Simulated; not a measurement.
# F4Se4TiGd4, a composed functional: a self-consistent calculation at fixed positions

Program: an electronic-structure code (development build), plane waves with its own PAW datasets. The cell is disordered. It was generated, and needn't be a real material.

## Input

Lengths are in Å, energies in eV and positions fractional. Keys for the starting density, mixing and convergence are left out.

```yaml
crystal:
  lattice:
    - [5.295032, -0.763992, -0.978803]
    - [0.717879, 7.104874, -0.551073]
    - [-0.087143, 0.559205, 7.527108]
  atoms:
    - { symbol: F, position: [0.731296, 0.848704, 0.312528] }
    - { symbol: F, position: [0.942501, 0.190482, 0.372753] }
    - { symbol: Se, position: [0.772834, 0.692397, 0.901689] }
    - { symbol: Se, position: [0.730099, 0.4302, 0.118908] }
    - { symbol: Se, position: [0.238797, 0.809686, 0.880744] }
    - { symbol: Se, position: [0.402288, 0.467035, 0.770201] }
    - { symbol: Ti, position: [0.816556, 0.045921, 0.070068] }
    - { symbol: Gd, position: [0.290381, 0.658909, 0.288787] }
    - { symbol: Gd, position: [0.858605, 0.493924, 0.560395] }
    - { symbol: F, position: [0.053303, 0.338845, 0.01541] }
    - { symbol: F, position: [0.169133, 0.792793, 0.58628] }
    - { symbol: Gd, position: [0.377439, 0.173475, 0.275022] }
    - { symbol: Gd, position: [0.804174, 0.007008, 0.639608] }
kpoints:
  mp_grid: { grid: [4, 3, 3], shift: [0.0, 0.0, 0.0] }
magnetization:
  spin_polarized: false
scf:
  occupations: { method: fermi_dirac }
  lower_state_search: "off"
hamiltonian:
  pseudopotentials: { kind: paw }
  xc:
    exchange: { pbe: { weight: 1.0, kappa: 1.06, mu: 0.1063 } }
    correlation: pbe
basis:
  ecutwfc: 420
```

## Result

- Free energy: -64048.2052 eV per cell, -4926.7850 eV per atom (its zero depends on the PAW datasets)
- Energy extrapolated to zero smearing: -64046.4162 eV per cell
- Valence electrons: 176
- k-points at the start of the run: 19
- Spin: not polarised

Electrons near each atom are the smooth valence density's integral over a sphere (radii in Å: F 0.96, Se 1.40, Ti 1.40, Gd 1.40). The spheres may overlap, only waves up to 11 Å⁻¹ are summed, and the values aren't ionic charges.

| Atom | Electrons |
|---|---|
| F 1 | 6.62 |
| F 2 | 6.64 |
| Se 3 | 15.05 |
| Se 4 | 15.03 |
| Se 5 | 14.87 |
| Se 6 | 14.89 |
| Ti 7 | 10.49 |
| Gd 8 | 15.75 |
| Gd 9 | 15.80 |
| F 10 | 6.63 |
| F 11 | 6.66 |
| Gd 12 | 15.82 |
| Gd 13 | 15.80 |

Long-wave Fourier components of the smooth valence density, as its integral over the cell times exp(-iG·r), in electrons:

| h k l | d, Å | Re | Im |
|---|---|---|---|
| 0 0 1 | 7.394 | 7.77 | -2.55 |
| 0 1 0 | 7.159 | -14.2 | 13.1 |
| 1 0 0 | 5.325 | 8.27 | 16.4 |
| 0 1 -1 | 5.170 | 16.5 | 9.62 |
| 0 1 1 | 5.117 | -27.4 | -1.30 |
| 1 0 -1 | 4.804 | -1.32 | -5.45 |
| 1 -1 0 | 4.334 | -2.34 | 1.45 |
| 1 1 0 | 4.214 | 18.4 | 4.80 |
| 1 -1 -1 | 4.026 | 8.11 | -15.6 |
| 1 0 1 | 3.960 | -9.20 | 9.49 |
| 1 1 -1 | 3.953 | 11.0 | -17.4 |
| 0 0 2 | 3.697 | -12.4 | 0.89 |
| 0 2 0 | 3.580 | 6.20 | -0.93 |
| 1 -1 1 | 3.506 | 7.29 | 5.24 |

This state isn't known to be the ground state.
